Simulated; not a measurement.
# S2Cu3K, PBEsol: a self-consistent calculation at fixed positions

Program: an electronic-structure code (development build), plane waves with its own PAW datasets. The cell is a known structure type with other elements put in, at an estimated volume. It was generated, and needn't be a real material.

## Input

Lengths are in Å, energies in eV and positions fractional. Keys for the starting density, mixing and convergence are left out.

```yaml
crystal:
  lattice:
    - [5.84741967, 0.0, 0.0]
    - [-2.92370983, 5.06401441, 0.0]
    - [0.0, 0.0, 4.79730169]
  atoms:
    - { symbol: S, position: [0.6667, 0.3333, 0.293] }
    - { symbol: S, position: [0.3333, 0.6667, 0.707] }
    - { symbol: Cu, position: [0.5, 0.0, 0.0], spin: 1, spin_axis: [-0.60518, 0.69058, -0.39606] }
    - { symbol: Cu, position: [0.0, 0.5, 0.0], spin: 1, spin_axis: [0.32917, 0.90973, 0.25306] }
    - { symbol: Cu, position: [0.5, 0.5, 0.0], spin: 1, spin_axis: [-0.55172, 0.66754, -0.49999] }
    - { symbol: K, position: [0.0, 0.0, 0.5] }
kpoints:
  mp_grid: { grid: [4, 4, 4], shift: [0.0, 0.0, 0.5] }
magnetization:
  noncollinear: true
  spin_orbit: false
scf:
  occupations: { method: fermi_dirac }
hamiltonian:
  pseudopotentials: { kind: paw }
  xc: pbesol
basis:
  ecutwfc: 420
```

## Result

- Free energy: -23054.4873 eV per cell, -3842.4146 eV per atom (its zero depends on the PAW datasets)
- Energy extrapolated to zero smearing: -23054.4873 eV per cell
- Valence electrons: 78
- k-points at the start of the run: 32
- Spin: spinor wavefunctions, with every site's spin moment under 0.01 μB

Electrons near each atom are the smooth valence density's integral over a sphere (radii in Å: S 1.32, Cu 1.40, K 1.40). The spheres may overlap, only waves up to 11 Å⁻¹ are summed, and the values aren't ionic charges.

| Atom | Electrons |
|---|---|
| S 1 | 5.44 |
| S 2 | 5.44 |
| Cu 3 | 18.59 |
| Cu 4 | 18.59 |
| Cu 5 | 18.58 |
| K 6 | 7.83 |

Long-wave Fourier components of the smooth valence density, as the integral over the cell of the density times exp(-iG·r), in electrons:

| h k l | d, Å | Re | Im |
|---|---|---|---|
| 0 1 0 | 5.064 | -14.7 | 0.00 |
| 1 0 0 | 5.064 | -14.7 | 0.00 |
| 1 -1 0 | 5.064 | -14.7 | 0.00 |
| 0 0 1 | 4.797 | 41.6 | 0.00 |
| 0 1 1 | 3.483 | -25.7 | 0.00 |
| 0 1 -1 | 3.483 | -14.8 | 0.00 |
| 1 0 1 | 3.483 | -14.8 | 0.00 |
| 1 0 -1 | 3.483 | -25.7 | 0.00 |
| 1 -1 1 | 3.483 | -25.7 | 0.00 |
| 1 -1 -1 | 3.483 | -14.8 | 0.00 |
| 1 1 0 | 2.924 | -4.53 | 0.00 |
| 1 -2 0 | 2.924 | -4.53 | 0.00 |
| 2 -1 0 | 2.924 | -4.53 | 0.00 |
| 0 2 0 | 2.532 | 42.5 | 0.00 |

This state isn't known to be the ground state.
